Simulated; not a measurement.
# Pb2Sb2O5Cl2Rb3Au, a composed functional: a self-consistent calculation at fixed positions

Program: an electronic-structure code (development build), plane waves with its own PAW datasets. The cell is a stack of two films. It was generated, and needn't be a real material.

## Input

Lengths are in Å, energies in eV and positions fractional. Keys for the starting density, mixing and convergence are left out.

```yaml
crystal:
  lattice:
    - [5.712148, -0.037922, 0.009321]
    - [-0.038458, 5.47169, 0.035726]
    - [0.020601, 0.077856, 12.096952]
  atoms:
    - { symbol: Pb, position: [0.511075, 0.621738, 0.314725] }
    - { symbol: Pb, position: [0.023339, 0.674104, 0.066013] }
    - { symbol: Sb, position: [0.491317, 0.146413, 0.105945] }
    - { symbol: Sb, position: [0.018482, 0.129408, 0.269705] }
    - { symbol: O, position: [0.757688, 0.358691, 0.179118] }
    - { symbol: O, position: [0.238217, 0.901683, 0.178661] }
    - { symbol: O, position: [0.736478, 0.899339, 0.180599] }
    - { symbol: O, position: [0.254979, 0.349785, 0.161449] }
    - { symbol: Cl, position: [0.521152, 0.136256, 0.440155] }
    - { symbol: Cl, position: [0.002547, 0.652112, 0.439935] }
    - { symbol: Rb, position: [0.304772, 0.364683, 0.632386] }
    - { symbol: Rb, position: [0.753116, 0.383956, 0.866544] }
    - { symbol: Rb, position: [0.292735, 0.890921, 0.861999] }
    - { symbol: Au, position: [0.821617, 0.915423, 0.629193] }
    - { symbol: O, position: [0.280114, 0.358023, 0.854745] }
kpoints:
  mp_grid: { grid: [3, 4, 2], shift: [0.0, 0.5, 0.5] }
magnetization:
  spin_polarized: false
scf:
  occupations: { method: fermi_dirac, width: 0.0116 }
  lower_state_search: "off"
hamiltonian:
  pseudopotentials: { kind: paw }
  xc: { exchange: { rpw86: 0.72, rpbe: 0.28 }, correlation: pbe }
basis:
  ecutwfc: 420
```

## Result

- Free energy: -65131.1420 eV per cell, -4342.0761 eV per atom (its zero depends on the PAW datasets)
- Energy extrapolated to zero smearing: -65131.1420 eV per cell
- Valence electrons: 148
- k-points at the start of the run: 12
- Spin: not polarised

Electrons near each atom are the smooth valence density's integral over a sphere (radii in Å: Pb 1.40, Sb 1.40, O 0.95, Cl 1.28, Rb 1.40, Au 1.40). The spheres may overlap, only waves up to 11 Å⁻¹ are summed, and the values aren't ionic charges.

| Atom | Electrons |
|---|---|
| Pb 1 | 11.74 |
| Pb 2 | 11.89 |
| Sb 3 | 13.43 |
| Sb 4 | 12.92 |
| O 5 | 5.63 |
| O 6 | 5.72 |
| O 7 | 5.63 |
| O 8 | 5.76 |
| Cl 9 | 6.18 |
| Cl 10 | 6.15 |
| Rb 11 | 7.48 |
| Rb 12 | 7.49 |
| Rb 13 | 7.52 |
| Au 14 | 17.70 |
| O 15 | 5.49 |

Long-wave Fourier components of the smooth valence density, as its integral over the cell times exp(-iG·r), in electrons:

| h k l | d, Å | Re | Im |
|---|---|---|---|
| 0 0 1 | 12.096 | 10.9 | -29.4 |
| 0 0 2 | 6.048 | -18.8 | -23.3 |
| 1 0 0 | 5.712 | 2.02 | 0.61 |
| 0 1 0 | 5.471 | 11.6 | -4.70 |
| 1 0 1 | 5.172 | -4.54 | -9.78 |
| 1 0 -1 | 5.158 | 0.65 | -14.8 |
| 0 1 1 | 5.009 | -9.41 | -9.13 |
| 0 1 -1 | 4.961 | -1.41 | -6.01 |
| 1 0 2 | 4.160 | 10.4 | -7.40 |
| 1 0 -2 | 4.145 | -9.86 | 7.85 |
| 0 1 2 | 4.084 | -5.07 | -11.2 |
| 0 0 3 | 4.032 | -11.6 | 9.79 |
| 0 1 -2 | 4.031 | -5.41 | 27.3 |
| 1 -1 0 | 3.978 | 11.0 | -5.52 |

This state isn't known to be the ground state.
